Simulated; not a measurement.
# ZrS, a composed functional: a self-consistent calculation at fixed positions

Program: an electronic-structure code (development build), plane waves with its own PAW datasets. The cell is strained, with displaced atoms. It was generated, and needn't be a real material.

## Input

Lengths are in Å, energies in eV and positions fractional. Keys for the starting density, mixing and convergence are left out.

```yaml
crystal:
  lattice:
    - [0.005062, 2.68269, 2.537093]
    - [2.636577, -0.033801, 2.575956]
    - [2.614616, 2.699591, -0.01184]
  atoms:
    - { symbol: Zr, position: [0.992542, 0.999695, 0.992605] }
    - { symbol: S, position: [0.502117, 0.516142, 0.512752] }
kpoints:
  mp_grid: { grid: [4, 4, 4], shift: [0, 0, 0] }
magnetization:
  spin_polarized: false
scf:
  occupations: { method: fermi_dirac }
hamiltonian:
  pseudopotentials: { kind: paw }
  xc: { exchange: pbe, correlation: pbe, exx: { coeff: 0.421 } }
basis:
  ecutwfc: 420
```

## Result

The hybrid ran on the mesh above. Its free energy and density were then corrected to a 6×6×6 mesh, by adding the change that a PBE run showed between the two meshes.

- Free energy: -5093.1529 eV per cell, -2546.5765 eV per atom (its zero depends on the PAW datasets)
- Valence electrons: 18
- k-points at the start of the run: 36
- Spin: not polarised

Electrons near each atom are the smooth valence density's integral over a sphere (radii in Å: Zr 1.40, S 1.32). The spheres may overlap, only waves up to 11 Å⁻¹ are summed, and the values aren't ionic charges.

| Atom | Electrons |
|---|---|
| Zr 1 | 10.03 |
| S 2 | 5.68 |

Long-wave Fourier components of the smooth valence density, as its integral over the cell times exp(-iG·r), in electrons:

| h k l | d, Å | Re | Im |
|---|---|---|---|
| 0 1 0 | 3.072 | 3.29 | 0.31 |
| 0 0 1 | 3.038 | 3.25 | 0.51 |
| 1 1 1 | 3.021 | 3.25 | 1.13 |
| 1 0 0 | 3.012 | 3.22 | 0.32 |
| 1 0 1 | 2.708 | 7.26 | 0.29 |
| 0 1 1 | 2.623 | 6.84 | -0.11 |
| 1 1 0 | 2.562 | 6.55 | 0.02 |
| 1 -1 0 | 1.890 | 3.40 | 0.18 |
| 0 1 -1 | 1.879 | 3.33 | -0.14 |
| 1 1 2 | 1.878 | 3.28 | 0.21 |
| 2 1 1 | 1.843 | 3.09 | 0.25 |
| 1 2 1 | 1.842 | 3.04 | 0.08 |
| 1 0 -1 | 1.823 | 3.00 | 0.03 |
| 1 -1 1 | 1.633 | 1.78 | 0.12 |

This state isn't known to be the ground state.
